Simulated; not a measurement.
# Ta2S4, PBEsol: a self-consistent calculation at fixed positions

Program: an electronic-structure code (development build), plane waves with its own PAW datasets. The cell is a known structure type with other elements put in, at an estimated volume, with no exact symmetry. It was generated, and needn't be a real material.

## Input

Lengths are in Å, energies in eV and positions fractional. Keys for the starting density, mixing and convergence are left out.

```yaml
crystal:
  lattice:
    - [3.12759287, 0.05061113, 0.10440444]
    - [-1.51996494, 2.72778794, -0.0645022]
    - [0.3811056, -0.05184443, 12.55424346]
  atoms:
    - { symbol: Ta, position: [0.010515, 0.997914, 0.250142] }
    - { symbol: Ta, position: [0.980283, 0.003589, 0.749536] }
    - { symbol: S, position: [0.332951, 0.666047, 0.116303] }
    - { symbol: S, position: [0.653304, 0.324637, 0.623184] }
    - { symbol: S, position: [0.334825, 0.670164, 0.381382] }
    - { symbol: S, position: [0.660564, 0.342456, 0.878229] }
kpoints:
  mp_grid: { grid: [6, 6, 2], shift: [0.5, 0.5, 0.0] }
magnetization:
  spin_polarized: false
scf:
  occupations: { method: fermi_dirac }
hamiltonian:
  pseudopotentials: { kind: paw }
  xc: pbesol
total_charge: -1
basis:
  ecutwfc: 420
```

## Result

- Free energy: -23147.9398 eV per cell, -3857.9900 eV per atom (its zero depends on the PAW datasets)
- Energy extrapolated to zero smearing: -23147.8976 eV per cell
- Valence electrons: 51
- k-points at the start of the run: 36
- Spin: not polarised

Electrons near each atom are the smooth valence density's integral over a sphere (radii in Å: Ta 1.40, S 1.32). The spheres may overlap, only waves up to 11 Å⁻¹ are summed, and the values aren't ionic charges.

| Atom | Electrons |
|---|---|
| Ta 1 | 11.64 |
| Ta 2 | 11.77 |
| S 3 | 5.57 |
| S 4 | 5.66 |
| S 5 | 5.59 |
| S 6 | 5.64 |

Long-wave Fourier components of the smooth valence density, as its integral over the cell times exp(-iG·r), in electrons:

| h k l | d, Å | Re | Im |
|---|---|---|---|
| 0 0 1 | 12.534 | 0.04 | 0.26 |
| 0 0 2 | 6.267 | -20.5 | -0.03 |
| 0 0 3 | 4.178 | 0.31 | -0.49 |
| 0 0 4 | 3.134 | 2.65 | -0.01 |
| 1 0 0 | 2.754 | 7.06 | 0.22 |
| 0 1 0 | 2.752 | 7.39 | -0.04 |
| 1 0 1 | 2.719 | -6.19 | -0.20 |
| 0 1 -1 | 2.694 | -5.55 | 0.14 |
| 0 1 1 | 2.682 | 5.05 | 0.01 |
| 1 -1 0 | 2.678 | 7.28 | 0.23 |
| 1 0 -1 | 2.662 | 5.98 | 0.23 |
| 1 -1 1 | 2.652 | 3.79 | 0.06 |
| 1 -1 -1 | 2.588 | -3.42 | -0.12 |
| 1 0 2 | 2.570 | -11.0 | -0.49 |

This state isn't known to be the ground state.
